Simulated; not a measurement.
# Si4Cu4Tb3, LDA: a self-consistent calculation at fixed positions

Program: an electronic-structure code (development build), plane waves with its own PAW datasets. The cell matches entry 1532699 of the Crystallography Open Database, at 1.004 times its volume per atom.

## Input

Lengths are in Å, energies in eV and positions fractional. Keys for the starting density, mixing and convergence are left out.

```yaml
crystal:
  lattice:
    - [-6.84828518, 3.26595121, 2.06299585]
    - [6.84828518, -3.26595121, 2.06299585]
    - [6.84828518, 3.26595121, -2.06299585]
  atoms:
    - { symbol: Si, position: [0.5, 0.215, 0.715] }
    - { symbol: Si, position: [0.5, 0.785, 0.285] }
    - { symbol: Cu, position: [0.184, 0.331, 0.515] }
    - { symbol: Cu, position: [0.816, 0.669, 0.485] }
    - { symbol: Cu, position: [0.816, 0.331, 0.147] }
    - { symbol: Cu, position: [0.184, 0.669, 0.853] }
    - { symbol: Si, position: [0.662, 0.5, 0.162] }
    - { symbol: Si, position: [0.338, 0.5, 0.838] }
    - { symbol: Tb, position: [0.0, 0.123, 0.123] }
    - { symbol: Tb, position: [0.0, 0.877, 0.877] }
    - { symbol: Tb, position: [0.5, 0.0, 0.5] }
kpoints:
  mp_grid: { grid: [5, 5, 3], shift: [0.0, 0.5, 0.0] }
magnetization:
  spin_polarized: false
scf:
  occupations: { method: fermi_dirac }
  lower_state_search: "off"
hamiltonian:
  pseudopotentials: { kind: paw }
  xc: lda
basis:
  ecutwfc: 420
```

## Result

- Free energy: -57850.6566 eV per cell, -5259.1506 eV per atom (its zero depends on the PAW datasets)
- Energy extrapolated to zero smearing: -57849.4265 eV per cell
- Valence electrons: 149
- k-points at the start of the run: 38
- Spin: not polarised

Electrons near each atom are the smooth valence density's integral over a sphere (radii in Å: Si 1.40, Cu 1.40, Tb 1.40). The spheres may overlap, only waves up to 11 Å⁻¹ are summed, and the values aren't ionic charges.

| Atom | Electrons |
|---|---|
| Si 1 | 3.46 |
| Si 2 | 3.46 |
| Cu 3 | 18.74 |
| Cu 4 | 18.74 |
| Cu 5 | 18.74 |
| Cu 6 | 18.74 |
| Si 7 | 3.77 |
| Si 8 | 3.77 |
| Tb 9 | 17.05 |
| Tb 10 | 17.05 |
| Tb 11 | 16.87 |

Long-wave Fourier components of the smooth valence density, as its integral over the cell times exp(-iG·r), in electrons:

| h k l | d, Å | Re | Im |
|---|---|---|---|
| 1 -1 -1 | 6.848 | -19.2 | 0.00 |
| 0 0 1 | 5.896 | -4.87 | 0.00 |
| 1 -1 0 | 5.896 | -4.87 | 0.00 |
| 0 1 0 | 3.951 | -0.71 | 0.00 |
| 1 0 -1 | 3.951 | -0.71 | 0.00 |
| 2 -2 -1 | 3.742 | -2.13 | 0.00 |
| 1 -1 -2 | 3.742 | -2.13 | 0.00 |
| 0 1 -1 | 3.488 | 33.0 | 0.00 |
| 1 0 0 | 3.488 | 33.0 | 0.00 |
| 2 -2 -2 | 3.424 | -35.4 | 0.00 |
| 1 -1 1 | 3.266 | -2.09 | 0.00 |
| 0 1 1 | 3.108 | -23.0 | 0.00 |
| 1 0 -2 | 3.108 | -23.0 | 0.00 |
| 1 -2 0 | 3.108 | -23.0 | 0.00 |

This state isn't known to be the ground state.
